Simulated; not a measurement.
# Li2SnAu, PBE: a self-consistent calculation at fixed positions

Program: an electronic-structure code (development build), plane waves with its own PAW datasets. The cell is a known structure type with other elements put in, at an estimated volume. It was generated, and needn't be a real material.

## Input

Lengths are in Å, energies in eV and positions fractional. Keys for the starting density, mixing and convergence are left out.

```yaml
crystal:
  lattice:
    - [0.0, 3.256444, 3.256444]
    - [3.256444, 0.0, 3.256444]
    - [3.256444, 3.256444, 0.0]
  atoms:
    - { symbol: Li, position: [0.25, 0.25, 0.25] }
    - { symbol: Li, position: [0.75, 0.75, 0.75] }
    - { symbol: Sn, position: [0.5, 0.5, 0.5] }
    - { symbol: Au, position: [0.0, 0.0, 0.0] }
kpoints:
  mp_grid: { grid: [5, 5, 5], shift: [0.0, 0.0, 0.0] }
magnetization:
  spin_polarized: false
scf:
  occupations: { method: fermi_dirac, width: 0.0144 }
  lower_state_search: "off"
hamiltonian:
  pseudopotentials: { kind: paw }
  xc: pbe
basis:
  ecutwfc: 420
```

## Result

- Free energy: -19584.6920 eV per cell, -4896.1730 eV per atom (its zero depends on the PAW datasets)
- Energy extrapolated to zero smearing: -19584.6910 eV per cell
- Valence electrons: 39
- k-points at the start of the run: 10
- Spin: not polarised

Electrons near each atom are the smooth valence density's integral over a sphere (radii in Å: Li 1.40, Sn 1.40, Au 1.40). The spheres may overlap, only waves up to 11 Å⁻¹ are summed, and the values aren't ionic charges.

| Atom | Electrons |
|---|---|
| Li 1 | 2.87 |
| Li 2 | 2.87 |
| Sn 3 | 12.21 |
| Au 4 | 17.76 |

Long-wave Fourier components of the smooth valence density, as the integral over the cell of the density times exp(-iG·r), in electrons:

| h k l | d, Å | Re | Im |
|---|---|---|---|
| 0 0 1 | 3.760 | 4.20 | 0.00 |
| 0 1 0 | 3.760 | 4.20 | 0.00 |
| 1 0 0 | 3.760 | 4.20 | 0.00 |
| 1 1 1 | 3.760 | 4.20 | 0.00 |
| 0 1 1 | 3.256 | 17.3 | 0.00 |
| 1 0 1 | 3.256 | 17.3 | 0.00 |
| 1 1 0 | 3.256 | 17.3 | 0.00 |
| 0 1 -1 | 2.303 | 18.1 | 0.00 |
| 1 0 -1 | 2.303 | 18.1 | 0.00 |
| 1 1 2 | 2.303 | 18.1 | 0.00 |
| 1 2 1 | 2.303 | 18.1 | 0.00 |
| 1 -1 0 | 2.303 | 18.1 | 0.00 |
| 2 1 1 | 2.303 | 18.1 | 0.00 |
| 0 1 2 | 1.964 | 1.73 | 0.00 |

This state isn't known to be the ground state.
